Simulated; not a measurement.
# Cu4Se4Mn2, r2SCAN: a self-consistent calculation at fixed positions

Program: an electronic-structure code (development build), plane waves with its own PAW datasets. The cell is a known structure type with other elements put in, at an estimated volume. It was generated, and needn't be a real material.

## Input

Lengths are in Å, energies in eV and positions fractional. Keys for the starting density, mixing and convergence are left out.

```yaml
crystal:
  lattice:
    - [0.0, 0.0, 5.482392]
    - [6.131206, 0.0, 0.0]
    - [3.065603, 5.71715, -2.741196]
  atoms:
    - { symbol: Cu, position: [0.14753, 0.19177, 0.29506] }
    - { symbol: Cu, position: [0.85247, 0.80823, 0.70494] }
    - { symbol: Cu, position: [0.35247, 0.48683, 0.70494] }
    - { symbol: Cu, position: [0.64753, 0.51317, 0.29506] }
    - { symbol: Se, position: [0.89752, 0.29268, 0.79504] }
    - { symbol: Se, position: [0.10248, 0.70732, 0.20496] }
    - { symbol: Se, position: [0.60248, 0.08772, 0.20496] }
    - { symbol: Se, position: [0.39752, 0.91228, 0.79504] }
    - { symbol: Mn, position: [0.25, 0.0, 0.0] }
    - { symbol: Mn, position: [0.75, 0.0, 0.0] }
kpoints:
  mp_grid: { grid: [4, 4, 3], shift: [0.0, 0.0, 0.0] }
magnetization:
  spin_polarized: false
scf:
  occupations: { method: gaussian, width: 0.0222 }
  lower_state_search: "off"
hamiltonian:
  pseudopotentials: { kind: paw }
  xc: r2scan
basis:
  ecutwfc: 500
```

## Result

- Free energy: -56240.2490 eV per cell, -5624.0249 eV per atom (its zero depends on the PAW datasets)
- Energy extrapolated to zero smearing: -56240.2471 eV per cell
- Valence electrons: 170
- k-points at the start of the run: 26
- Spin: not polarised

Electrons near each atom are the smooth valence density's integral over a sphere (radii in Å: Cu 1.40, Se 1.40, Mn 1.40). The spheres may overlap, only waves up to 11 Å⁻¹ are summed, and the values aren't ionic charges.

| Atom | Electrons |
|---|---|
| Cu 1 | 18.02 |
| Cu 2 | 18.02 |
| Cu 3 | 18.02 |
| Cu 4 | 18.02 |
| Se 5 | 15.37 |
| Se 6 | 15.37 |
| Se 7 | 15.37 |
| Se 8 | 15.37 |
| Mn 9 | 15.73 |
| Mn 10 | 15.73 |

Long-wave Fourier components of the smooth valence density, as its integral over the cell times exp(-iG·r), in electrons:

| h k l | d, Å | Re | Im |
|---|---|---|---|
| 0 0 1 | 5.717 | 23.1 | 0.00 |
| 0 1 0 | 5.403 | 20.7 | 0.00 |
| 0 1 1 | 5.403 | 20.7 | 0.00 |
| 1 1 1 | 3.325 | -8.14 | 0.00 |
| 1 1 -1 | 3.325 | 8.14 | 0.00 |
| 1 -1 0 | 3.325 | 8.14 | 0.00 |
| 1 -1 -2 | 3.325 | -8.14 | 0.00 |
| 0 1 2 | 3.237 | 45.9 | 0.00 |
| 0 1 -1 | 3.237 | 45.9 | 0.00 |
| 0 2 1 | 3.066 | -36.5 | 0.00 |
| 0 0 2 | 2.859 | -63.4 | 0.00 |
| 2 0 -1 | 2.741 | 76.9 | 0.00 |
| 0 2 0 | 2.702 | 18.0 | 0.00 |
| 0 2 2 | 2.702 | 18.0 | 0.00 |

This state isn't known to be the ground state.
